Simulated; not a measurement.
# Hf2Zn4, HSE06: a self-consistent calculation at fixed positions

Program: an electronic-structure code (development build), plane waves with its own PAW datasets. The cell matches entry 7221109 of the Crystallography Open Database, at 1.012 times its volume per atom.

## Input

Lengths are in Å, energies in eV and positions fractional. Keys for the starting density, mixing and convergence are left out.

```yaml
crystal:
  lattice:
    - [0.0, 3.674734, 3.674734]
    - [3.674734, 0.0, 3.674734]
    - [3.674734, 3.674734, 0.0]
  atoms:
    - { symbol: Hf, position: [0.0, 0.0, 0.0] }
    - { symbol: Hf, position: [0.25, 0.25, 0.25] }
    - { symbol: Zn, position: [0.625, 0.625, 0.625] }
    - { symbol: Zn, position: [0.125, 0.625, 0.625] }
    - { symbol: Zn, position: [0.625, 0.625, 0.125] }
    - { symbol: Zn, position: [0.625, 0.125, 0.625] }
kpoints:
  mp_grid: { grid: [3, 3, 3], shift: [0, 0, 0] }
magnetization:
  spin_polarized: false
scf:
  occupations: { method: fermi_dirac }
hamiltonian:
  pseudopotentials: { kind: paw }
  xc: hse06
basis:
  ecutwfc: 420
```

## Result

The hybrid ran on the mesh above. Its free energy and density were then corrected to a 4×4×4 mesh, by adding the change that a PBE run showed between the two meshes.

- Free energy: -44720.1233 eV per cell, -7453.3539 eV per atom (its zero depends on the PAW datasets)
- Valence electrons: 100
- k-points at the start of the run: 4
- Spin: not polarised

Electrons near each atom are the smooth valence density's integral over a sphere (radii in Å: Hf 1.40, Zn 1.40). The spheres may overlap, only waves up to 11 Å⁻¹ are summed, and the values aren't ionic charges.

| Atom | Electrons |
|---|---|
| Hf 1 | 23.86 |
| Hf 2 | 23.86 |
| Zn 3 | 11.53 |
| Zn 4 | 11.53 |
| Zn 5 | 11.53 |
| Zn 6 | 11.53 |

Long-wave Fourier components of the smooth valence density, as its integral over the cell times exp(-iG·r), in electrons:

| h k l | d, Å | Re | Im |
|---|---|---|---|
| 0 0 1 | 4.243 | 6.82 | -6.82 |
| 0 1 0 | 4.243 | 6.82 | -6.82 |
| 1 0 0 | 4.243 | 6.82 | -6.82 |
| 1 1 1 | 4.243 | 6.82 | 6.82 |
| 0 1 -1 | 2.598 | 31.0 | 0.00 |
| 1 0 -1 | 2.598 | 31.0 | 0.00 |
| 1 1 2 | 2.598 | 31.0 | 0.00 |
| 1 2 1 | 2.598 | 31.0 | 0.00 |
| 1 -1 0 | 2.598 | 31.0 | 0.00 |
| 2 1 1 | 2.598 | 31.0 | 0.00 |
| 0 1 2 | 2.216 | 23.3 | 23.3 |
| 0 2 1 | 2.216 | 23.3 | 23.3 |
| 1 0 2 | 2.216 | 23.3 | 23.3 |
| 1 1 -1 | 2.216 | 23.3 | -23.3 |

This state isn't known to be the ground state.
